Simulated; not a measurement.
# Sb2Be2Na2, r2SCAN: a self-consistent calculation at fixed positions

Program: an electronic-structure code (development build), plane waves with its own PAW datasets. The cell is a slab in vacuum. It was generated, and needn't be a real material.

## Input

Lengths are in Å, energies in eV and positions fractional. Keys for the starting density, mixing and convergence are left out.

```yaml
crystal:
  lattice:
    - [4.102969, 0.0, 0.0]
    - [-1.956395, -3.563145, 0.0]
    - [0.0, 0.0, 20.333197]
  atoms:
    - { symbol: Sb, position: [0.597794, 0.378283, 0.291403] }
    - { symbol: Sb, position: [0.328358, 0.672349, 0.057496] }
    - { symbol: Be, position: [0.682024, 0.302634, 0.057472] }
    - { symbol: Be, position: [0.210069, 0.583535, 0.292979] }
    - { symbol: Na, position: [0.029399, 0.043475, 0.179173] }
    - { symbol: Na, position: [0.961721, 0.951933, 0.390316] }
kpoints:
  mp_grid: { grid: [5, 5, 1], shift: [0.0, 0.0, 0.0] }
magnetization:
  spin_polarized: false
scf:
  occupations: { method: fermi_dirac, width: 0.1208 }
  lower_state_search: "off"
hamiltonian:
  pseudopotentials: { kind: paw }
  xc: r2scan
basis:
  ecutwfc: 500
```

## Result

- Free energy: -16161.6014 eV per cell, -2693.6002 eV per atom (its zero depends on the PAW datasets)
- Energy extrapolated to zero smearing: -16161.5461 eV per cell
- Valence electrons: 52
- k-points at the start of the run: 13
- Spin: not polarised

Electrons near each atom are the smooth valence density's integral over a sphere (radii in Å: Sb 1.40, Be 1.31, Na 1.40). The spheres may overlap, only waves up to 11 Å⁻¹ are summed, and the values aren't ionic charges.

| Atom | Electrons |
|---|---|
| Sb 1 | 13.44 |
| Sb 2 | 13.27 |
| Be 3 | 1.86 |
| Be 4 | 2.08 |
| Na 5 | 8.22 |
| Na 6 | 8.26 |

Long-wave Fourier components of the smooth valence density, as its integral over the cell times exp(-iG·r), in electrons:

| h k l | d, Å | Re | Im |
|---|---|---|---|
| 0 0 1 | 20.333 | 8.38 | -35.8 |
| 0 0 2 | 10.167 | -5.67 | -0.84 |
| 0 0 3 | 6.778 | 13.5 | -7.89 |
| 0 0 4 | 5.083 | -0.54 | -14.6 |
| 0 0 5 | 4.067 | -1.65 | -7.90 |
| 1 0 0 | 3.596 | 0.48 | -2.83 |
| 0 1 0 | 3.563 | 0.47 | 1.78 |
| 1 0 1 | 3.542 | -3.05 | -11.8 |
| 1 0 -1 | 3.542 | -6.80 | -9.90 |
| 1 -1 0 | 3.514 | 9.24 | -1.32 |
| 0 1 1 | 3.510 | -8.63 | 6.00 |
| 0 1 -1 | 3.510 | -0.92 | 7.86 |
| 1 -1 1 | 3.463 | -14.3 | 0.37 |
| 1 -1 -1 | 3.463 | -2.48 | 20.2 |

This state isn't known to be the ground state.
